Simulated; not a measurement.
# SmH2, PBE: a self-consistent calculation at fixed positions

Program: an electronic-structure code (development build), plane waves with its own PAW datasets. The cell matches entry 9009040 of the Crystallography Open Database, at 1.018 times its volume per atom.

## Input

Lengths are in Å, energies in eV and positions fractional. Keys for the starting density, mixing and convergence are left out.

```yaml
crystal:
  lattice:
    - [0.0, 2.704121, 2.704121]
    - [2.704121, 0.0, 2.704121]
    - [2.704121, 2.704121, 0.0]
  atoms:
    - { symbol: Sm, position: [0.0, 0.0, 0.0] }
    - { symbol: H, position: [0.25, 0.25, 0.25] }
    - { symbol: H, position: [0.75, 0.75, 0.75] }
kpoints:
  mp_grid: { grid: [6, 6, 6], shift: [0.0, 0.0, 0.0] }
magnetization:
  spin_polarized: false
scf:
  occupations: { method: fermi_dirac }
  lower_state_search: "off"
hamiltonian:
  pseudopotentials: { kind: paw }
  xc: pbe
basis:
  ecutwfc: 420
```

## Result

- Free energy: -8273.6097 eV per cell, -2757.8699 eV per atom (its zero depends on the PAW datasets)
- Energy extrapolated to zero smearing: -8273.2531 eV per cell
- Valence electrons: 18
- k-points at the start of the run: 16
- Spin: not polarised

Electrons near each atom are the smooth valence density's integral over a sphere (radii in Å: Sm 1.40, H 0.66). The spheres may overlap, only waves up to 11 Å⁻¹ are summed, and the values aren't ionic charges.

| Atom | Electrons |
|---|---|
| Sm 1 | 13.67 |
| H 2 | 0.68 |
| H 3 | 0.68 |

Long-wave Fourier components of the smooth valence density, as its integral over the cell times exp(-iG·r), in electrons:

| h k l | d, Å | Re | Im |
|---|---|---|---|
| 0 1 0 | 3.122 | 8.98 | 0.00 |
| 1 0 0 | 3.122 | 8.98 | 0.00 |
| 0 0 1 | 3.122 | 8.98 | 0.00 |
| 1 1 1 | 3.122 | 8.98 | 0.00 |
| 0 1 1 | 2.704 | 6.39 | 0.00 |
| 1 0 1 | 2.704 | 6.39 | 0.00 |
| 1 1 0 | 2.704 | 6.39 | 0.00 |
| 1 -1 0 | 1.912 | 5.62 | 0.00 |
| 0 1 -1 | 1.912 | 5.62 | 0.00 |
| 1 0 -1 | 1.912 | 5.62 | 0.00 |
| 1 1 2 | 1.912 | 5.62 | 0.00 |
| 1 2 1 | 1.912 | 5.62 | 0.00 |
| 2 1 1 | 1.912 | 5.62 | 0.00 |
| 1 -1 1 | 1.631 | 3.30 | 0.00 |

This state isn't known to be the ground state.
